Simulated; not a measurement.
# Li2P2H4O8Cu2Rb2, PBE: a self-consistent calculation at fixed positions

Program: an electronic-structure code (development build), plane waves with its own PAW datasets. The cell is a stack of two films. It was generated, and needn't be a real material.

## Input

Lengths are in Å, energies in eV and positions fractional. Keys for the starting density, mixing and convergence are left out.

```yaml
crystal:
  lattice:
    - [5.110289, 0.0086, 0.037788]
    - [2.544272, -6.441412, 0.058849]
    - [0.074666, -0.06245, 9.982197]
  atoms:
    - { symbol: Li, position: [0.904675, 0.763531, 0.230874] }
    - { symbol: Li, position: [0.413989, 0.732292, 0.245937] }
    - { symbol: P, position: [0.388505, 0.375586, 0.41543] }
    - { symbol: P, position: [0.981036, 0.111329, 0.062107] }
    - { symbol: H, position: [0.251863, 0.242639, 0.369686] }
    - { symbol: H, position: [0.754767, 0.251553, 0.118984] }
    - { symbol: H, position: [0.106427, 0.248679, 0.089763] }
    - { symbol: H, position: [0.600602, 0.262593, 0.359962] }
    - { symbol: O, position: [0.679049, 0.688774, 0.091239] }
    - { symbol: O, position: [0.624941, 0.795428, 0.39752] }
    - { symbol: O, position: [0.2675, 0.563005, 0.30408] }
    - { symbol: O, position: [0.049233, 0.944024, 0.182239] }
    - { symbol: Cu, position: [0.138351, 0.97029, 0.915781] }
    - { symbol: Cu, position: [0.154632, 0.958397, 0.667754] }
    - { symbol: O, position: [0.026888, 0.16532, 0.568407] }
    - { symbol: O, position: [0.234921, 0.758609, 0.782672] }
    - { symbol: O, position: [0.26342, 0.744095, 0.552816] }
    - { symbol: O, position: [0.03826, 0.149796, 0.794704] }
    - { symbol: Rb, position: [0.859114, 0.567369, 0.91438] }
    - { symbol: Rb, position: [0.469298, 0.327391, 0.667876] }
kpoints:
  mp_grid: { grid: [4, 3, 2], shift: [0.0, 0.5, 0.5] }
magnetization:
  spin_polarized: false
scf:
  occupations: { method: fermi_dirac }
  lower_state_search: "off"
hamiltonian:
  pseudopotentials: { kind: paw }
  xc: pbe
basis:
  ecutwfc: 420
```

## Result

- Free energy: -26291.5983 eV per cell, -1314.5799 eV per atom (its zero depends on the PAW datasets)
- Energy extrapolated to zero smearing: -26291.3430 eV per cell
- Valence electrons: 124
- k-points at the start of the run: 12
- Spin: not polarised

Electrons near each atom are the smooth valence density's integral over a sphere (radii in Å: Li 1.40, P 1.39, H 0.66, O 0.95, Cu 1.40, Rb 1.40). The spheres may overlap, only waves up to 11 Å⁻¹ are summed, and the values aren't ionic charges.

| Atom | Electrons |
|---|---|
| Li 1 | 3.82 |
| Li 2 | 4.09 |
| P 3 | 5.90 |
| P 4 | 7.24 |
| H 5 | 0.73 |
| H 6 | 0.80 |
| H 7 | 0.81 |
| H 8 | 0.93 |
| O 9 | 5.52 |
| O 10 | 5.25 |
| O 11 | 5.74 |
| O 12 | 5.79 |
| Cu 13 | 20.09 |
| Cu 14 | 20.84 |
| O 15 | 5.55 |
| O 16 | 5.66 |
| O 17 | 5.35 |
| O 18 | 5.73 |
| Rb 19 | 7.72 |
| Rb 20 | 7.55 |

Long-wave Fourier components of the smooth valence density, as its integral over the cell times exp(-iG·r), in electrons:

| h k l | d, Å | Re | Im |
|---|---|---|---|
| 0 0 1 | 9.981 | 3.22 | 22.5 |
| 0 1 0 | 6.445 | 30.2 | 17.6 |
| 0 1 1 | 5.446 | 14.4 | 27.4 |
| 0 1 -1 | 5.384 | -0.83 | -16.7 |
| 0 0 2 | 4.990 | -6.81 | -2.55 |
| 1 0 0 | 4.756 | 27.8 | -35.6 |
| 1 1 0 | 4.745 | 39.3 | -28.6 |
| 1 1 1 | 4.316 | 18.2 | 8.64 |
| 1 0 1 | 4.309 | 39.8 | 26.7 |
| 1 0 -1 | 4.278 | -5.87 | -8.10 |
| 1 1 -1 | 4.255 | -20.6 | -34.3 |
| 0 1 2 | 3.970 | -5.97 | -11.4 |
| 0 1 -2 | 3.922 | 2.76 | 5.21 |
| 1 1 2 | 3.471 | -13.2 | -19.3 |

This state isn't known to be the ground state.
